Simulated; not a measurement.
# CeRe2Cr2C, a composed functional: a self-consistent calculation at fixed positions

Program: an electronic-structure code (development build), plane waves with its own PAW datasets. The cell is a known structure type with other elements put in, at an estimated volume. It was generated, and needn't be a real material.

## Input

Lengths are in Å, energies in eV and positions fractional. Keys for the starting density, mixing and convergence are left out.

```yaml
crystal:
  lattice:
    - [4.013196, 0.0, 0.0]
    - [0.0, 4.013196, 0.0]
    - [0.0, 0.0, 5.285941]
  atoms:
    - { symbol: Ce, position: [0.0, 0.0, 0.0] }
    - { symbol: Re, position: [0.5, 0.5, 0.224] }
    - { symbol: Re, position: [0.5, 0.5, 0.776] }
    - { symbol: Cr, position: [0.0, 0.5, 0.5] }
    - { symbol: Cr, position: [0.5, 0.0, 0.5] }
    - { symbol: C, position: [0.0, 0.0, 0.5] }
kpoints:
  mp_grid: { grid: [5, 5, 4], shift: [0.5, 0.5, 0.5] }
magnetization:
  spin_polarized: false
scf:
  occupations: { method: fermi_dirac }
  lower_state_search: "off"
hamiltonian:
  pseudopotentials: { kind: paw }
  xc: { exchange: { rpw86: 0.81, b88: 0.19 }, correlation: lyp }
basis:
  ecutwfc: 420
```

## Result

- Free energy: -35513.6126 eV per cell, -5918.9354 eV per atom (its zero depends on the PAW datasets)
- Energy extrapolated to zero smearing: -35513.4525 eV per cell
- Valence electrons: 74
- k-points at the start of the run: 12
- Spin: not polarised

Electrons near each atom are the smooth valence density's integral over a sphere (radii in Å: Ce 1.40, Re 1.40, Cr 1.40, C 1.06). The spheres may overlap, only waves up to 11 Å⁻¹ are summed, and the values aren't ionic charges.

| Atom | Electrons |
|---|---|
| Ce 1 | 9.56 |
| Re 2 | 14.15 |
| Re 3 | 14.15 |
| Cr 4 | 14.33 |
| Cr 5 | 14.33 |
| C 6 | 3.98 |

Long-wave Fourier components of the smooth valence density, as its integral over the cell times exp(-iG·r), in electrons:

| h k l | d, Å | Re | Im |
|---|---|---|---|
| 0 0 1 | 5.286 | -15.1 | 0.00 |
| 0 1 0 | 4.013 | -11.4 | 0.00 |
| 1 0 0 | 4.013 | -11.4 | 0.00 |
| 0 1 1 | 3.196 | -0.37 | 0.00 |
| 0 1 -1 | 3.196 | -0.37 | 0.00 |
| 1 0 1 | 3.196 | -0.37 | 0.00 |
| 1 0 -1 | 3.196 | -0.37 | 0.00 |
| 1 1 0 | 2.838 | 3.82 | 0.00 |
| 1 -1 0 | 2.838 | 3.82 | 0.00 |
| 0 0 2 | 2.643 | 9.37 | 0.00 |
| 1 1 1 | 2.500 | 19.8 | 0.00 |
| 1 1 -1 | 2.500 | 19.8 | 0.00 |
| 1 -1 1 | 2.500 | 19.8 | 0.00 |
| 1 -1 -1 | 2.500 | 19.8 | 0.00 |

This state isn't known to be the ground state.
